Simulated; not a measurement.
# Na3F3O3Co, r2SCAN +U: a self-consistent calculation at fixed positions

Program: an electronic-structure code (development build), plane waves with its own PAW datasets. The cell is a known structure type with other elements put in, at an estimated volume. It was generated, and needn't be a real material.

## Input

Lengths are in Å, energies in eV and positions fractional. Keys for the starting density, mixing and convergence are left out.

```yaml
crystal:
  lattice:
    - [0.0, -3.156598, 4.541167]
    - [2.667208, -1.68823, -4.541167]
    - [5.733769, 0.0, 0.0]
  atoms:
    - { symbol: Na, position: [0.2275, 0.455, 0.3175] }
    - { symbol: F, position: [0.8246, 0.9566, 0.6908] }
    - { symbol: F, position: [0.3526, 0.1772, 0.6908] }
    - { symbol: F, position: [0.132, 0.4846, 0.6908] }
    - { symbol: O, position: [0.2542, 0.1548, 0.1533] }
    - { symbol: O, position: [0.6919, 0.9461, 0.1533] }
    - { symbol: O, position: [0.9006, 0.5925, 0.1533] }
    - { symbol: Co, position: [0.0, 0.0, 0.0], spin: 3.0 }
    - { symbol: Na, position: [0.7349, 0.4698, 0.7953] }
    - { symbol: Na, position: [0.51, 0.02, 0.47] }
kpoints:
  mp_grid: { grid: [4, 5, 4], shift: [0.0, 0.0, 0.0] }
magnetization:
  spin_polarized: true
  magnetic_field: 2.73
scf:
  occupations: { method: tetrahedron }
hamiltonian:
  pseudopotentials: { kind: paw }
  xc: r2scan
  hubbard: { projectors: atomic, sites: [{ species: Co, l: d, u_eff: 5.18 }] }
basis:
  ecutwfc: 500
```

## Result

- Free energy: -13729.7441 eV per cell, -1372.9744 eV per atom (its zero depends on the PAW datasets)
- Valence electrons: 83
- k-points at the start of the run: 42
- Spin: collinear
- Total spin moment of the cell: about 3.0 μB

Electrons near each atom are the smooth valence density's integral over a sphere (radii in Å: Na 1.40, F 0.96, O 0.95, Co 1.39). The spheres may overlap, only waves up to 11 Å⁻¹ are summed, and the values aren't ionic charges. The spin moments are the program's own, from other spheres that don't overlap.

| Atom | Electrons | Spin moment, μB |
|---|---|---|
| Na 1 | 8.45 | 0.00 |
| F 2 | 6.73 | 0.03 |
| F 3 | 6.73 | 0.03 |
| F 4 | 6.73 | 0.03 |
| O 5 | 5.51 | 0.68 |
| O 6 | 5.51 | 0.68 |
| O 7 | 5.51 | 0.68 |
| Co 8 | 18.17 | 0.37 |
| Na 9 | 8.41 | 0.00 |
| Na 10 | 8.48 | 0.00 |

Eigenvalues of the Hubbard occupation matrices (spin up; spin down):

- Co 8 3d: 0.46 0.46 1.00 1.00 1.00; 0.60 0.60 0.73 0.91 0.91

Long-wave Fourier components of the smooth valence density, as its integral over the cell times exp(-iG·r), in electrons:

| h k l | d, Å | Re | Im |
|---|---|---|---|
| 0 0 1 | 4.762 | 8.10 | 3.78 |
| 0 1 1 | 4.541 | 12.7 | 0.92 |
| 1 0 0 | 4.541 | 12.7 | -0.92 |
| 1 -1 0 | 4.541 | 12.7 | 0.92 |
| 1 0 1 | 3.978 | 12.8 | 8.59 |
| 1 -1 -1 | 3.978 | 12.8 | -8.59 |
| 0 1 0 | 3.978 | 12.8 | -8.59 |
| 0 1 2 | 2.863 | 25.0 | -5.82 |
| 1 0 -1 | 2.863 | 25.0 | 5.82 |
| 1 -1 1 | 2.863 | 25.0 | -5.82 |
| 1 1 1 | 2.765 | 19.8 | -2.27 |
| 1 -2 -1 | 2.765 | 19.8 | -2.27 |
| 2 -1 0 | 2.765 | 19.8 | 2.27 |
| 1 0 2 | 2.454 | 3.77 | -4.42 |

This state isn't known to be the ground state.
